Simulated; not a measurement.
# Os2Cr6, r2SCAN +U with spin-orbit coupling: a self-consistent calculation at fixed positions

Program: an electronic-structure code (development build), plane waves with its own PAW datasets. The cell is a known structure type with other elements put in, at an estimated volume. It was generated, and needn't be a real material.

## Input

Lengths are in Å, energies in eV and positions fractional. Keys for the starting density, mixing and convergence are left out.

```yaml
crystal:
  lattice:
    - [4.738098, 0.0, 0.0]
    - [0.0, 4.738098, 0.0]
    - [0.0, 0.0, 4.738098]
  atoms:
    - { symbol: Os, position: [0.0, 0.0, 0.0], spin: 2, spin_axis: [0.0, 0.0, 1.0] }
    - { symbol: Os, position: [0.5, 0.5, 0.5], spin: 2, spin_axis: [0.0, 0.0, 1.0] }
    - { symbol: Cr, position: [0.25, 0.0, 0.5], spin: 3, spin_axis: [0.0, 0.0, 1.0] }
    - { symbol: Cr, position: [0.5, 0.75, 0.0], spin: 3, spin_axis: [0.0, 0.0, 1.0] }
    - { symbol: Cr, position: [0.75, 0.0, 0.5], spin: 3, spin_axis: [0.0, 0.0, 1.0] }
    - { symbol: Cr, position: [0.5, 0.25, 0.0], spin: 3, spin_axis: [0.0, 0.0, 1.0] }
    - { symbol: Cr, position: [0.0, 0.5, 0.75], spin: 3, spin_axis: [0.0, 0.0, 1.0] }
    - { symbol: Cr, position: [0.0, 0.5, 0.25], spin: 3, spin_axis: [0.0, 0.0, 1.0] }
kpoints:
  mp_grid: { grid: [4, 4, 4], shift: [0.0, 0.0, 0.0] }
magnetization:
  noncollinear: true
  spin_orbit: true
scf:
  occupations: { method: fermi_dirac, width: 0.1169 }
hamiltonian:
  pseudopotentials: { kind: paw_fr }
  xc: r2scan
  hubbard:
    projectors: all-electron-ortho-atomic
    sites: [{ species: Cr, l: d, u: 4.36, j: 0.55 }]
basis:
  ecutwfc: 500
```

## Result

- Free energy: -43019.1707 eV per cell, -5377.3963 eV per atom (its zero depends on the PAW datasets)
- Energy extrapolated to zero smearing: -43019.0060 eV per cell
- Valence electrons: 116
- k-points at the start of the run: 64 (the crystal's symmetry wasn't imposed)
- Spin: spinor wavefunctions
- Total spin moment of the cell: about (0.0, 0.0, 0.0) μB

Electrons near each atom are the smooth valence density's integral over a sphere (radii in Å: Os 1.40, Cr 1.40). The spheres may overlap, only waves up to 11 Å⁻¹ are summed, and the values aren't ionic charges. The spin moments are the program's own, under a smooth weight round each atom that overlaps its neighbours', so an atom can show some of a neighbour's spin and they needn't add up to the total.

| Atom | Electrons | Spin moment (x, y, z), μB |
|---|---|---|
| Os 1 | 15.21 | 0.00, 0.00, 0.00 |
| Os 2 | 15.21 | 0.00, 0.00, 0.00 |
| Cr 3 | 13.71 | 0.00, 0.00, 3.23 |
| Cr 4 | 13.71 | 0.00, 0.00, 3.23 |
| Cr 5 | 13.71 | 0.00, 0.00, -3.24 |
| Cr 6 | 13.71 | 0.00, 0.00, -3.24 |
| Cr 7 | 13.71 | 0.00, 0.00, 3.23 |
| Cr 8 | 13.71 | 0.00, 0.00, -3.23 |

Eigenvalues of the Hubbard occupation matrices (spin and orbital together):

- Cr 3 3d: 0.09 0.09 0.10 0.12 0.12 0.83 0.87 0.89 0.94 0.95
- Cr 4 3d: 0.09 0.09 0.10 0.12 0.12 0.83 0.87 0.89 0.94 0.95
- Cr 5 3d: 0.09 0.09 0.10 0.12 0.12 0.83 0.87 0.89 0.94 0.95
- Cr 6 3d: 0.09 0.09 0.10 0.12 0.12 0.83 0.87 0.89 0.94 0.95
- Cr 7 3d: 0.09 0.09 0.10 0.12 0.12 0.83 0.87 0.89 0.94 0.95
- Cr 8 3d: 0.09 0.09 0.10 0.12 0.12 0.83 0.87 0.89 0.94 0.95

Long-wave Fourier components of the smooth valence density, as its integral over the cell times exp(-iG·r), in electrons:

| h k l | d, Å | Re | Im |
|---|---|---|---|
| 0 1 1 | 3.350 | 0.12 | 0.00 |
| 0 1 -1 | 3.350 | 0.17 | 0.00 |
| 1 0 1 | 3.350 | 0.17 | 0.00 |
| 1 0 -1 | 3.350 | 0.12 | 0.00 |
| 1 1 0 | 3.350 | 0.17 | 0.00 |
| 1 -1 0 | 3.350 | 0.12 | 0.00 |
| 0 0 2 | 2.369 | 29.3 | 0.00 |
| 0 2 0 | 2.369 | 29.3 | 0.00 |
| 2 0 0 | 2.369 | 29.3 | 0.00 |
| 0 1 2 | 2.119 | 28.4 | 0.00 |
| 0 1 -2 | 2.119 | 28.4 | 0.00 |
| 0 2 1 | 2.119 | -28.4 | 0.00 |
| 0 2 -1 | 2.119 | -28.4 | 0.00 |
| 1 0 2 | 2.119 | -28.4 | 0.00 |

This state isn't known to be the ground state.
